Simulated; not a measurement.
# Li4Se2O8, r2SCAN: a self-consistent calculation at fixed positions

Program: an electronic-structure code (development build), plane waves with its own PAW datasets. The cell is a known structure type with other elements put in, at an estimated volume. It was generated, and needn't be a real material.

## Input

Lengths are in Å, energies in eV and positions fractional. Keys for the starting density, mixing and convergence are left out.

```yaml
crystal:
  lattice:
    - [2.703644, 4.012219, 0.0]
    - [2.703644, -4.012219, 0.0]
    - [0.0, 0.0, -6.099233]
  atoms:
    - { symbol: Li, position: [0.5, 0.5, 0.0] }
    - { symbol: Li, position: [0.5, 0.5, 0.5] }
    - { symbol: Li, position: [0.195, 0.805, 0.75] }
    - { symbol: Li, position: [0.805, 0.195, 0.25] }
    - { symbol: Se, position: [0.857, 0.143, 0.75] }
    - { symbol: Se, position: [0.143, 0.857, 0.25] }
    - { symbol: O, position: [0.246, 0.754, 0.4425] }
    - { symbol: O, position: [0.754, 0.246, 0.9425] }
    - { symbol: O, position: [0.754, 0.246, 0.5575] }
    - { symbol: O, position: [0.246, 0.754, 0.0575] }
    - { symbol: O, position: [0.7354, 0.8134, 0.75] }
    - { symbol: O, position: [0.2646, 0.1866, 0.25] }
    - { symbol: O, position: [0.8134, 0.7354, 0.25] }
    - { symbol: O, position: [0.1866, 0.2646, 0.75] }
kpoints:
  mp_grid: { grid: [4, 4, 3], shift: [0.0, 0.0, 0.5] }
magnetization:
  spin_polarized: false
scf:
  occupations: { method: fermi_dirac }
  lower_state_search: "off"
hamiltonian:
  pseudopotentials: { kind: paw }
  xc: r2scan
basis:
  ecutwfc: 500
```

## Result

- Free energy: -16316.7364 eV per cell, -1165.4812 eV per atom (its zero depends on the PAW datasets)
- Energy extrapolated to zero smearing: -16316.7364 eV per cell
- Valence electrons: 92
- k-points at the start of the run: 14
- Spin: not polarised

Electrons near each atom are the smooth valence density's integral over a sphere (radii in Å: Li 1.40, Se 1.40, O 0.95). The spheres may overlap, only waves up to 11 Å⁻¹ are summed, and the values aren't ionic charges.

| Atom | Electrons |
|---|---|
| Li 1 | 3.16 |
| Li 2 | 3.16 |
| Li 3 | 3.30 |
| Li 4 | 3.30 |
| Se 5 | 22.27 |
| Se 6 | 22.27 |
| O 7 | 6.29 |
| O 8 | 6.29 |
| O 9 | 6.29 |
| O 10 | 6.29 |
| O 11 | 6.17 |
| O 12 | 6.17 |
| O 13 | 6.17 |
| O 14 | 6.17 |

Long-wave Fourier components of the smooth valence density, as its integral over the cell times exp(-iG·r), in electrons:

| h k l | d, Å | Re | Im |
|---|---|---|---|
| 0 1 0 | 4.484 | 16.6 | 0.00 |
| 1 0 0 | 4.484 | 16.6 | 0.00 |
| 1 -1 0 | 4.012 | -6.92 | 0.00 |
| 0 1 1 | 3.613 | 22.2 | 0.00 |
| 0 1 -1 | 3.613 | -22.2 | 0.00 |
| 1 0 1 | 3.613 | -22.2 | 0.00 |
| 1 0 -1 | 3.613 | 22.2 | 0.00 |
| 1 -1 1 | 3.352 | -28.7 | 0.00 |
| 1 -1 -1 | 3.352 | 28.7 | 0.00 |
| 0 0 2 | 3.050 | -25.5 | 0.00 |
| 1 1 0 | 2.704 | 27.4 | 0.00 |
| 0 1 2 | 2.522 | -18.4 | 0.00 |
| 0 1 -2 | 2.522 | -18.4 | 0.00 |
| 1 0 2 | 2.522 | -18.4 | 0.00 |

This state isn't known to be the ground state.
